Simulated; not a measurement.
# BaTiO3, a composed functional: a self-consistent calculation at fixed positions

Program: an electronic-structure code (development build), plane waves with its own PAW datasets. The cell matches entry 1507756 of the Crystallography Open Database, at 0.975 times its volume per atom.

## Input

Lengths are in Å, energies in eV and positions fractional. Keys for the starting density, mixing and convergence are left out.

```yaml
crystal:
  lattice:
    - [3.96674833, 0.0, 0.0]
    - [0.0, 3.96674833, 0.0]
    - [0.0, 0.0, 3.98370661]
  atoms:
    - { symbol: Ba, position: [0.0, 0.0, 0.0] }
    - { symbol: Ti, position: [0.5, 0.5, 0.482] }
    - { symbol: O, position: [0.5, 0.5, 0.016] }
    - { symbol: O, position: [0.5, 0.0, 0.515] }
    - { symbol: O, position: [0.0, 0.5, 0.515] }
kpoints:
  mp_grid: { grid: [3, 3, 3], shift: [0, 0, 0] }
magnetization:
  spin_polarized: false
scf:
  occupations: { method: fermi_dirac }
hamiltonian:
  pseudopotentials: { kind: paw }
  xc: { preset: r2scan0, exx: 0.288 }
basis:
  ecutwfc: 500
```

## Result

The hybrid ran on the mesh above. Its free energy and density were then corrected to a 5×5×5 mesh, by adding the change that an r2SCAN run showed between the two meshes.

- Free energy: -10181.1054 eV per cell, -2036.2211 eV per atom (its zero depends on the PAW datasets)
- Valence electrons: 40
- k-points at the start of the run: 6
- Spin: not polarised

Electrons near each atom are the smooth valence density's integral over a sphere (radii in Å: Ba 1.40, Ti 1.40, O 0.95). The spheres may overlap, only waves up to 11 Å⁻¹ are summed, and the values aren't ionic charges.

| Atom | Electrons |
|---|---|
| Ba 1 | 7.43 |
| Ti 2 | 11.74 |
| O 3 | 5.80 |
| O 4 | 5.79 |
| O 5 | 5.79 |

Long-wave Fourier components of the smooth valence density, as its integral over the cell times exp(-iG·r), in electrons:

| h k l | d, Å | Re | Im |
|---|---|---|---|
| 0 0 1 | 3.984 | -8.42 | -0.52 |
| 0 1 0 | 3.967 | -8.46 | 0.00 |
| 1 0 0 | 3.967 | -8.46 | 0.00 |
| 0 1 1 | 2.811 | 5.30 | 1.22 |
| 0 1 -1 | 2.811 | 5.30 | -1.22 |
| 1 0 1 | 2.811 | 5.30 | 1.22 |
| 1 0 -1 | 2.811 | 5.30 | -1.22 |
| 1 1 0 | 2.805 | 5.29 | 0.00 |
| 1 -1 0 | 2.805 | 5.29 | 0.00 |
| 1 1 1 | 2.293 | 7.13 | -1.70 |
| 1 1 -1 | 2.293 | 7.13 | 1.70 |
| 1 -1 1 | 2.293 | 7.13 | -1.70 |
| 1 -1 -1 | 2.293 | 7.13 | 1.70 |
| 0 0 2 | 1.992 | 14.4 | -0.74 |

This state isn't known to be the ground state.
